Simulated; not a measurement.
# Ho2C, LDA: a self-consistent calculation at fixed positions

Program: an electronic-structure code (development build), plane waves with its own PAW datasets. The cell is a known structure type with other elements put in, at an estimated volume. It was generated, and needn't be a real material.

## Input

Lengths are in Å, energies in eV and positions fractional. Keys for the starting density, mixing and convergence are left out.

```yaml
crystal:
  lattice:
    - [3.486268, 0.0, 0.0]
    - [-1.743134, 3.019199, 0.0]
    - [0.0, 0.0, 5.552168]
  atoms:
    - { symbol: Ho, position: [0.3333, 0.6667, 0.25201] }
    - { symbol: Ho, position: [0.6667, 0.3333, 0.74799] }
    - { symbol: C, position: [0.0, 0.0, 0.0] }
kpoints:
  mp_grid: { grid: [6, 6, 3], shift: [0.0, 0.0, 0.0] }
magnetization:
  spin_polarized: false
scf:
  occupations: { method: gaussian, width: 0.0935 }
  lower_state_search: "off"
hamiltonian:
  pseudopotentials: { kind: paw }
  xc: lda
basis:
  ecutwfc: 420
```

## Result

- Free energy: -22438.0302 eV per cell, -7479.3434 eV per atom (its zero depends on the PAW datasets)
- Energy extrapolated to zero smearing: -22437.8970 eV per cell
- Valence electrons: 46
- k-points at the start of the run: 34
- Spin: not polarised

Electrons near each atom are the smooth valence density's integral over a sphere (radii in Å: Ho 1.40, C 1.06). The spheres may overlap, only waves up to 11 Å⁻¹ are summed, and the values aren't ionic charges.

| Atom | Electrons |
|---|---|
| Ho 1 | 19.14 |
| Ho 2 | 19.14 |
| C 3 | 3.64 |

Long-wave Fourier components of the smooth valence density, as its integral over the cell times exp(-iG·r), in electrons:

| h k l | d, Å | Re | Im |
|---|---|---|---|
| 0 0 1 | 5.552 | 3.16 | 0.00 |
| 0 1 0 | 3.019 | -11.1 | 0.00 |
| 1 0 0 | 3.019 | -11.1 | 0.00 |
| 1 -1 0 | 3.019 | -11.1 | 0.00 |
| 0 0 2 | 2.776 | -23.5 | 0.00 |
| 0 1 1 | 2.652 | 23.7 | 0.00 |
| 0 1 -1 | 2.652 | -19.3 | 0.00 |
| 1 0 1 | 2.652 | -19.3 | 0.00 |
| 1 0 -1 | 2.652 | 23.7 | 0.00 |
| 1 -1 1 | 2.652 | 23.7 | 0.00 |
| 1 -1 -1 | 2.652 | -19.3 | 0.00 |
| 0 1 2 | 2.043 | 10.3 | 0.00 |
| 0 1 -2 | 2.043 | 11.4 | 0.00 |
| 1 0 2 | 2.043 | 11.4 | 0.00 |

This state isn't known to be the ground state.
